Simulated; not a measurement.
# Si4N6Na2, PBE: a self-consistent calculation at fixed positions

Program: an electronic-structure code (development build), plane waves with its own PAW datasets. The cell is strained, with displaced atoms. It was generated, and needn't be a real material.

## Input

Lengths are in Å, energies in eV and positions fractional. Keys for the starting density, mixing and convergence are left out.

```yaml
crystal:
  lattice:
    - [4.726121, 2.808378, -0.003726]
    - [4.671882, -2.715042, 0.080851]
    - [-0.039735, 0.074985, -5.012262]
  atoms:
    - { symbol: Si, position: [0.029718, 0.29909, 0.045852] }
    - { symbol: Si, position: [0.962399, 0.648589, 0.503302] }
    - { symbol: Si, position: [0.670851, 0.986462, 0.011005] }
    - { symbol: Si, position: [0.327393, 0.029027, 0.491342] }
    - { symbol: "N", position: [0.086712, 0.376062, 0.611765] }
    - { symbol: "N", position: [0.911082, 0.632077, 0.091027] }
    - { symbol: "N", position: [0.633592, 0.925947, 0.624711] }
    - { symbol: "N", position: [0.378754, 0.066749, 0.132087] }
    - { symbol: "N", position: [0.198752, 0.802069, 0.522603] }
    - { symbol: "N", position: [0.840576, 0.190919, 0.038351] }
    - { symbol: Na, position: [0.36431, 0.673293, 0.013202] }
    - { symbol: Na, position: [0.678764, 0.347597, 0.518732] }
kpoints:
  mp_grid: { grid: [4, 4, 4], shift: [0.0, 0.5, 0.5] }
magnetization:
  spin_polarized: false
scf:
  occupations: { method: fermi_dirac }
  lower_state_search: "off"
hamiltonian:
  pseudopotentials: { kind: paw }
  xc: pbe
basis:
  ecutwfc: 420
```

## Result

- Free energy: -7824.9110 eV per cell, -652.0759 eV per atom (its zero depends on the PAW datasets)
- Energy extrapolated to zero smearing: -7824.9110 eV per cell
- Valence electrons: 64
- k-points at the start of the run: 32
- Spin: not polarised

Electrons near each atom are the smooth valence density's integral over a sphere (radii in Å: Si 1.40, N 1.02, Na 1.40). The spheres may overlap, only waves up to 11 Å⁻¹ are summed, and the values aren't ionic charges.

| Atom | Electrons |
|---|---|
| Si 1 | 6.57 |
| Si 2 | 5.95 |
| Si 3 | 5.56 |
| Si 4 | 5.74 |
| N 5 | 5.45 |
| N 6 | 5.26 |
| N 7 | 5.25 |
| N 8 | 5.42 |
| N 9 | 5.06 |
| N 10 | 5.40 |
| Na 11 | 8.45 |
| Na 12 | 8.45 |

Long-wave Fourier components of the smooth valence density, as the integral over the cell of the density times exp(-iG·r), in electrons:

| h k l | d, Å | Re | Im |
|---|---|---|---|
| 0 0 1 | 5.010 | -0.07 | -0.73 |
| 1 0 0 | 4.802 | -0.80 | 0.99 |
| 0 1 0 | 4.719 | -0.75 | 0.48 |
| 1 1 0 | 4.698 | 1.95 | -4.18 |
| 1 0 1 | 3.498 | -2.16 | -3.25 |
| 0 1 -1 | 3.495 | 0.90 | 5.88 |
| 1 1 -1 | 3.456 | 1.49 | -1.28 |
| 1 0 -1 | 3.436 | 0.90 | -3.41 |
| 1 1 1 | 3.399 | -1.16 | -1.59 |
| 0 1 1 | 3.377 | 1.50 | 4.05 |
| 1 -1 0 | 2.760 | -14.8 | 1.29 |
| 2 1 0 | 2.748 | -8.85 | 1.41 |
| 1 2 0 | 2.701 | -8.95 | 1.16 |
| 0 0 2 | 2.505 | 21.2 | -17.0 |

This state isn't known to be the ground state.
